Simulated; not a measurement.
# SeLa, a composed functional: a self-consistent calculation at fixed positions

Program: an electronic-structure code (development build), plane waves with its own PAW datasets. The cell is a known structure type with other elements put in, at an estimated volume. It was generated, and needn't be a real material.

## Input

Lengths are in Å, energies in eV and positions fractional. Keys for the starting density, mixing and convergence are left out.

```yaml
crystal:
  lattice:
    - [0.0, 3.057478, 3.057478]
    - [3.057478, 0.0, 3.057478]
    - [3.057478, 3.057478, 0.0]
  atoms:
    - { symbol: Se, position: [0.5, 0.5, 0.5] }
    - { symbol: La, position: [0.0, 0.0, 0.0] }
kpoints:
  mp_grid: { grid: [5, 5, 5], shift: [0.0, 0.0, 0.0] }
magnetization:
  spin_polarized: false
scf:
  occupations: { method: cold, width: 0.2163 }
  lower_state_search: "off"
hamiltonian:
  pseudopotentials: { kind: paw }
  xc: { exchange: r2scan, correlation: pbe }
basis:
  ecutwfc: 500
```

## Result

- Free energy: -11746.3278 eV per cell, -5873.1639 eV per atom (its zero depends on the PAW datasets)
- Energy extrapolated to zero smearing: -11746.3235 eV per cell
- Valence electrons: 27
- k-points at the start of the run: 10
- Spin: not polarised

Electrons near each atom are the smooth valence density's integral over a sphere (radii in Å: Se 1.40, La 1.40). The spheres may overlap, only waves up to 11 Å⁻¹ are summed, and the values aren't ionic charges.

| Atom | Electrons |
|---|---|
| Se 1 | 15.19 |
| La 2 | 8.18 |

Long-wave Fourier components of the smooth valence density, as its integral over the cell times exp(-iG·r), in electrons:

| h k l | d, Å | Re | Im |
|---|---|---|---|
| 0 0 1 | 3.530 | -6.98 | 0.00 |
| 0 1 0 | 3.530 | -6.98 | 0.00 |
| 1 0 0 | 3.530 | -6.98 | 0.00 |
| 1 1 1 | 3.530 | -6.98 | 0.00 |
| 0 1 1 | 3.058 | 15.2 | 0.00 |
| 1 0 1 | 3.058 | 15.2 | 0.00 |
| 1 1 0 | 3.058 | 15.2 | 0.00 |
| 1 2 1 | 2.162 | 10.2 | 0.00 |
| 2 1 1 | 2.162 | 10.2 | 0.00 |
| 0 1 -1 | 2.162 | 10.2 | 0.00 |
| 1 0 -1 | 2.162 | 10.2 | 0.00 |
| 1 1 2 | 2.162 | 10.2 | 0.00 |
| 1 -1 0 | 2.162 | 10.2 | 0.00 |
| 0 1 2 | 1.844 | -6.08 | 0.00 |

This state isn't known to be the ground state.
